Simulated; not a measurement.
# Sn2Se2, r2SCAN: a self-consistent calculation at fixed positions

Program: an electronic-structure code (development build), plane waves with its own PAW datasets. The cell is a slab in vacuum. It was generated, and needn't be a real material.

## Input

Lengths are in Å, energies in eV and positions fractional. Keys for the starting density, mixing and convergence are left out.

```yaml
crystal:
  lattice:
    - [4.335795, 0.0, 0.0]
    - [-0.017014, -4.338845, 0.0]
    - [0.0, 0.0, 20.29889797]
  atoms:
    - { symbol: Sn, position: [0.244165, 0.753398, 0.43941964] }
    - { symbol: Sn, position: [0.270788, 0.215617, 0.55794093] }
    - { symbol: Se, position: [0.759913, 0.688408, 0.58125806] }
    - { symbol: Se, position: [0.652216, 0.271873, 0.41874194] }
kpoints:
  mp_grid: { grid: [4, 4, 1], shift: [0.5, 0.0, 0.0] }
magnetization:
  spin_polarized: false
scf:
  occupations: { method: gaussian, width: 0.1309 }
  lower_state_search: "off"
hamiltonian:
  pseudopotentials: { kind: paw }
  xc: r2scan
efield:
  axis: 3
  dipole_correction: true
basis:
  ecutwfc: 500
```

## Result

- Free energy: -23033.4391 eV per cell, -5758.3598 eV per atom (its zero depends on the PAW datasets)
- Energy extrapolated to zero smearing: -23033.4390 eV per cell
- Valence electrons: 60
- k-points at the start of the run: 8
- Spin: not polarised

Electrons near each atom are the smooth valence density's integral over a sphere (radii in Å: Sn 1.40, Se 1.40). The spheres may overlap, only waves up to 11 Å⁻¹ are summed, and the values aren't ionic charges.

| Atom | Electrons |
|---|---|
| Sn 1 | 11.99 |
| Sn 2 | 11.94 |
| Se 3 | 14.86 |
| Se 4 | 14.91 |

Long-wave Fourier components of the smooth valence density, as its integral over the cell times exp(-iG·r), in electrons:

| h k l | d, Å | Re | Im |
|---|---|---|---|
| 0 0 1 | 20.299 | -53.3 | -0.20 |
| 0 0 2 | 10.149 | 35.4 | 0.31 |
| 0 0 3 | 6.766 | -11.9 | -0.27 |
| 0 0 4 | 5.075 | -10.7 | 0.07 |
| 0 1 0 | 4.339 | -4.33 | -0.59 |
| 1 0 0 | 4.336 | -7.73 | 3.46 |
| 0 1 1 | 4.243 | -1.40 | -0.30 |
| 0 1 -1 | 4.243 | 8.58 | 1.41 |
| 1 0 1 | 4.240 | 5.35 | 1.67 |
| 1 0 -1 | 4.240 | 8.11 | -5.29 |
| 0 0 5 | 4.060 | 26.9 | 0.23 |
| 0 1 2 | 3.990 | 6.05 | 0.91 |
| 0 1 -2 | 3.990 | -9.35 | -1.83 |
| 1 0 2 | 3.987 | -1.76 | -8.23 |

This state isn't known to be the ground state.
